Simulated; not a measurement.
# Br4Ni4Se4Hg4, a composed functional: a self-consistent calculation at fixed positions

Program: an electronic-structure code (development build), plane waves with its own PAW datasets. The cell is a known structure type with other elements put in, at an estimated volume. It was generated, and needn't be a real material.

## Input

Lengths are in Å, energies in eV and positions fractional. Keys for the starting density, mixing and convergence are left out.

```yaml
crystal:
  lattice:
    - [10.212984, 0.0, 0.0]
    - [0.0, 4.317066, 0.0]
    - [0.0, 0.0, 9.266874]
  atoms:
    - { symbol: Br, position: [0.25, 0.0, 0.4623] }
    - { symbol: Br, position: [0.75, 0.0, 0.5377] }
    - { symbol: Ni, position: [0.0925, 0.0, 0.2163] }
    - { symbol: Ni, position: [0.4075, 0.0, 0.2163] }
    - { symbol: Ni, position: [0.5925, 0.0, 0.7837] }
    - { symbol: Ni, position: [0.9075, 0.0, 0.7837] }
    - { symbol: Br, position: [0.25, 0.0, 0.0188] }
    - { symbol: Br, position: [0.75, 0.0, 0.9812] }
    - { symbol: Se, position: [0.0078, 0.5, 0.7659] }
    - { symbol: Se, position: [0.4922, 0.5, 0.7659] }
    - { symbol: Se, position: [0.5078, 0.5, 0.2341] }
    - { symbol: Se, position: [0.9922, 0.5, 0.2341] }
    - { symbol: Hg, position: [0.25, 0.5, 0.78217] }
    - { symbol: Hg, position: [0.75, 0.5, 0.21783] }
    - { symbol: Hg, position: [0.0, 0.5, 0.5] }
    - { symbol: Hg, position: [0.5, 0.5, 0.5] }
kpoints:
  mp_grid: { grid: [2, 4, 2], shift: [0.5, 0.5, 0.0] }
magnetization:
  spin_polarized: false
scf:
  occupations: { method: fermi_dirac }
  lower_state_search: "off"
hamiltonian:
  pseudopotentials: { kind: paw }
  xc: { exchange: pbe, correlation: lyp }
basis:
  ecutwfc: 420
```

## Result

- Free energy: -111565.7036 eV per cell, -6972.8565 eV per atom (its zero depends on the PAW datasets)
- Energy extrapolated to zero smearing: -111565.3597 eV per cell
- Valence electrons: 244
- k-points at the start of the run: 4
- Spin: not polarised

Electrons near each atom are the smooth valence density's integral over a sphere (radii in Å: Br 1.40, Ni 1.38, Se 1.40, Hg 1.40). The spheres may overlap, only waves up to 11 Å⁻¹ are summed, and the values aren't ionic charges.

| Atom | Electrons |
|---|---|
| Br 1 | 6.02 |
| Br 2 | 6.02 |
| Ni 3 | 17.41 |
| Ni 4 | 17.41 |
| Ni 5 | 17.41 |
| Ni 6 | 17.41 |
| Br 7 | 6.12 |
| Br 8 | 6.12 |
| Se 9 | 15.20 |
| Se 10 | 15.20 |
| Se 11 | 15.20 |
| Se 12 | 15.20 |
| Hg 13 | 18.64 |
| Hg 14 | 18.64 |
| Hg 15 | 18.62 |
| Hg 16 | 18.62 |

Long-wave Fourier components of the smooth valence density, as its integral over the cell times exp(-iG·r), in electrons:

| h k l | d, Å | Re | Im |
|---|---|---|---|
| 0 0 1 | 9.267 | -9.23 | 0.00 |
| 1 0 1 | 6.863 | -2.33 | 0.00 |
| 1 0 -1 | 6.863 | 2.33 | 0.00 |
| 2 0 0 | 5.106 | 59.7 | 0.00 |
| 0 0 2 | 4.633 | -89.1 | 0.00 |
| 2 0 1 | 4.472 | -27.6 | 0.00 |
| 2 0 -1 | 4.472 | -27.6 | 0.00 |
| 0 1 0 | 4.317 | -34.1 | 0.00 |
| 1 0 2 | 4.220 | 0.72 | 0.00 |
| 1 0 -2 | 4.220 | -0.72 | 0.00 |
| 0 1 1 | 3.913 | 31.7 | 0.00 |
| 0 1 -1 | 3.913 | 31.7 | 0.00 |
| 1 1 1 | 3.654 | -64.8 | 0.00 |
| 1 1 -1 | 3.654 | 64.8 | 0.00 |

This state isn't known to be the ground state.
